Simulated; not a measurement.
# Li3GdBi2, PBE: a self-consistent calculation at fixed positions

Program: an electronic-structure code (development build), plane waves with its own PAW datasets. The cell is a known structure type with other elements put in, then strained and with its atoms displaced. It was generated, and needn't be a real material.

## Input

Lengths are in Å, energies in eV and positions fractional. Keys for the starting density, mixing and convergence are left out.

```yaml
crystal:
  lattice:
    - [4.733853, -0.013547, -0.049092]
    - [-2.378659, 4.129842, 0.129142]
    - [-0.077721, 0.19121, 7.332505]
  atoms:
    - { symbol: Li, position: [0.333617, 0.670728, 0.651753] }
    - { symbol: Li, position: [0.667911, 0.324818, 0.352103] }
    - { symbol: Li, position: [0.991691, 0.995039, 0.502745] }
    - { symbol: Gd, position: [0.006923, 0.000836, 0.98916] }
    - { symbol: Bi, position: [0.345216, 0.666586, 0.240734] }
    - { symbol: Bi, position: [0.668387, 0.326914, 0.75485] }
kpoints:
  mp_grid: { grid: [5, 5, 3], shift: [0.0, 0.5, 0.5] }
magnetization:
  spin_polarized: false
scf:
  occupations: { method: fermi_dirac }
  lower_state_search: "off"
hamiltonian:
  pseudopotentials: { kind: paw }
  xc: pbe
basis:
  ecutwfc: 420
```

## Result

- Free energy: -34736.4817 eV per cell, -5789.4136 eV per atom (its zero depends on the PAW datasets)
- Energy extrapolated to zero smearing: -34736.0327 eV per cell
- Valence electrons: 57
- k-points at the start of the run: 38
- Spin: not polarised

Electrons near each atom are the smooth valence density's integral over a sphere (radii in Å: Li 1.40, Gd 1.40, Bi 1.40). The spheres may overlap, only waves up to 11 Å⁻¹ are summed, and the values aren't ionic charges.

| Atom | Electrons |
|---|---|
| Li 1 | 2.69 |
| Li 2 | 2.68 |
| Li 3 | 2.48 |
| Gd 4 | 15.79 |
| Bi 5 | 12.98 |
| Bi 6 | 13.01 |

Long-wave Fourier components of the smooth valence density, as its integral over the cell times exp(-iG·r), in electrons:

| h k l | d, Å | Re | Im |
|---|---|---|---|
| 0 0 1 | 7.324 | 11.4 | 1.18 |
| 0 1 0 | 4.119 | 3.04 | -0.24 |
| 1 -1 0 | 4.113 | 2.59 | 0.24 |
| 1 0 0 | 4.095 | 1.95 | 0.03 |
| 0 1 1 | 3.671 | 24.8 | 1.29 |
| 0 0 2 | 3.662 | -6.31 | 1.09 |
| 1 -1 -1 | 3.655 | -2.90 | -0.08 |
| 1 0 1 | 3.586 | -2.39 | 0.63 |
| 1 0 -1 | 3.563 | 23.7 | -2.36 |
| 1 -1 1 | 3.521 | 24.1 | -0.39 |
| 0 1 -1 | 3.514 | -2.78 | -0.97 |
| 0 1 2 | 2.809 | 23.3 | 1.67 |
| 1 -1 -2 | 2.796 | 15.2 | -2.17 |
| 1 0 2 | 2.740 | 15.4 | 0.91 |

This state isn't known to be the ground state.
